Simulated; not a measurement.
# Er2SbN2, PBE: a self-consistent calculation at fixed positions

Program: an electronic-structure code (development build), plane waves with its own PAW datasets. The cell is a known structure type with other elements put in, at an estimated volume. It was generated, and needn't be a real material.

## Input

Lengths are in Å, energies in eV and positions fractional. Keys for the starting density, mixing and convergence are left out.

```yaml
crystal:
  lattice:
    - [0.0, 3.903865, 0.0]
    - [3.903865, 0.0, 0.0]
    - [1.951932, 1.951932, -6.204951]
  atoms:
    - { symbol: Er, position: [0.344, 0.344, 0.312] }
    - { symbol: Er, position: [0.656, 0.656, 0.688] }
    - { symbol: Sb, position: [0.0, 0.0, 0.0] }
    - { symbol: "N", position: [0.25, 0.75, 0.5] }
    - { symbol: "N", position: [0.75, 0.25, 0.5] }
kpoints:
  mp_grid: { grid: [5, 5, 3], shift: [0.5, 0.5, 0.0] }
magnetization:
  spin_polarized: false
scf:
  occupations: { method: fermi_dirac }
  lower_state_search: "off"
hamiltonian:
  pseudopotentials: { kind: paw }
  xc: pbe
basis:
  ecutwfc: 420
```

## Result

- Free energy: -31427.7567 eV per cell, -6285.5513 eV per atom (its zero depends on the PAW datasets)
- Energy extrapolated to zero smearing: -31427.3689 eV per cell
- Valence electrons: 69
- k-points at the start of the run: 24
- Spin: not polarised

Electrons near each atom are the smooth valence density's integral over a sphere (radii in Å: Er 1.40, Sb 1.40, N 1.02). The spheres may overlap, only waves up to 11 Å⁻¹ are summed, and the values aren't ionic charges.

| Atom | Electrons |
|---|---|
| Er 1 | 20.20 |
| Er 2 | 20.20 |
| Sb 3 | 13.00 |
| N 4 | 4.72 |
| N 5 | 4.72 |

Long-wave Fourier components of the smooth valence density, as its integral over the cell times exp(-iG·r), in electrons:

| h k l | d, Å | Re | Im |
|---|---|---|---|
| 0 0 1 | 6.205 | -11.2 | 0.00 |
| 0 1 0 | 3.724 | -7.86 | 0.00 |
| 1 0 0 | 3.724 | -7.86 | 0.00 |
| 0 1 1 | 3.724 | -7.86 | 0.00 |
| 1 0 1 | 3.724 | -7.86 | 0.00 |
| 0 0 2 | 3.103 | -4.99 | 0.00 |
| 0 1 2 | 2.839 | 35.8 | 0.00 |
| 0 1 -1 | 2.839 | 35.8 | 0.00 |
| 1 0 2 | 2.839 | 35.8 | 0.00 |
| 1 0 -1 | 2.839 | 35.8 | 0.00 |
| 1 -1 0 | 2.760 | 29.2 | 0.00 |
| 1 1 1 | 2.760 | 29.2 | 0.00 |
| 1 1 0 | 2.522 | 3.58 | 0.00 |
| 1 -1 1 | 2.522 | 3.58 | 0.00 |

This state isn't known to be the ground state.
